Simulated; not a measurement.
# Ru2Ti2, r2SCAN with spin-orbit coupling: a self-consistent calculation at fixed positions

Program: an electronic-structure code (development build), plane waves with its own PAW datasets. The cell is a known structure type with other elements put in, at an estimated volume. It was generated, and needn't be a real material.

## Input

Lengths are in Å, energies in eV and positions fractional. Keys for the starting density, mixing and convergence are left out.

```yaml
crystal:
  lattice:
    - [1.795215, 3.109403, 0.0]
    - [-1.795215, 3.109403, 0.0]
    - [0.0, 0.0, 5.078925]
  atoms:
    - { symbol: Ru, position: [0.0, 0.0, 0.0], spin: 2, spin_axis: [0.0, 0.0, 1.0] }
    - { symbol: Ru, position: [0.0, 0.0, 0.5], spin: -2, spin_axis: [0.0, 0.0, 1.0] }
    - { symbol: Ti, position: [0.3333, 0.3334, 0.25], spin: 1, spin_axis: [0.0, 0.0, 1.0] }
    - { symbol: Ti, position: [0.6666, 0.6667, 0.75], spin: -1, spin_axis: [0.0, 0.0, 1.0] }
kpoints:
  mp_grid: { grid: [6, 6, 4], shift: [0.0, 0.0, 0.0] }
magnetization:
  noncollinear: true
  spin_orbit: true
scf:
  occupations: { method: fermi_dirac }
hamiltonian:
  pseudopotentials: { kind: paw_fr }
  xc: r2scan
basis:
  ecutwfc: 500
```

## Result

- Free energy: -16775.0866 eV per cell, -4193.7717 eV per atom (its zero depends on the PAW datasets)
- Energy extrapolated to zero smearing: -16775.0258 eV per cell
- Valence electrons: 56
- k-points at the start of the run: 84
- Spin: spinor wavefunctions, with every site's spin moment under 0.01 μB

Electrons near each atom are the smooth valence density's integral over a sphere (radii in Å: Ru 1.40, Ti 1.40). The spheres may overlap, only waves up to 11 Å⁻¹ are summed, and the values aren't ionic charges.

| Atom | Electrons |
|---|---|
| Ru 1 | 15.90 |
| Ru 2 | 15.90 |
| Ti 3 | 11.60 |
| Ti 4 | 11.60 |

Long-wave Fourier components of the smooth valence density, as the integral over the cell of the density times exp(-iG·r), in electrons:

| h k l | d, Å | Re | Im |
|---|---|---|---|
| 0 1 0 | 3.109 | 12.6 | 0.00 |
| 1 0 0 | 3.109 | 12.6 | 0.00 |
| 1 1 0 | 3.109 | 12.6 | 0.00 |
| 0 1 1 | 2.652 | -11.3 | 0.00 |
| 0 1 -1 | 2.652 | 11.3 | 0.00 |
| 1 0 1 | 2.652 | -11.3 | 0.00 |
| 1 0 -1 | 2.652 | 11.3 | 0.00 |
| 1 1 1 | 2.652 | 11.3 | 0.00 |
| 1 1 -1 | 2.652 | -11.3 | 0.00 |
| 0 0 2 | 2.539 | 3.72 | 0.00 |
| 0 1 2 | 1.967 | 15.9 | 0.00 |
| 0 1 -2 | 1.967 | 15.9 | 0.00 |
| 1 0 2 | 1.967 | 15.9 | 0.00 |
| 1 0 -2 | 1.967 | 15.9 | 0.00 |

This state isn't known to be the ground state.
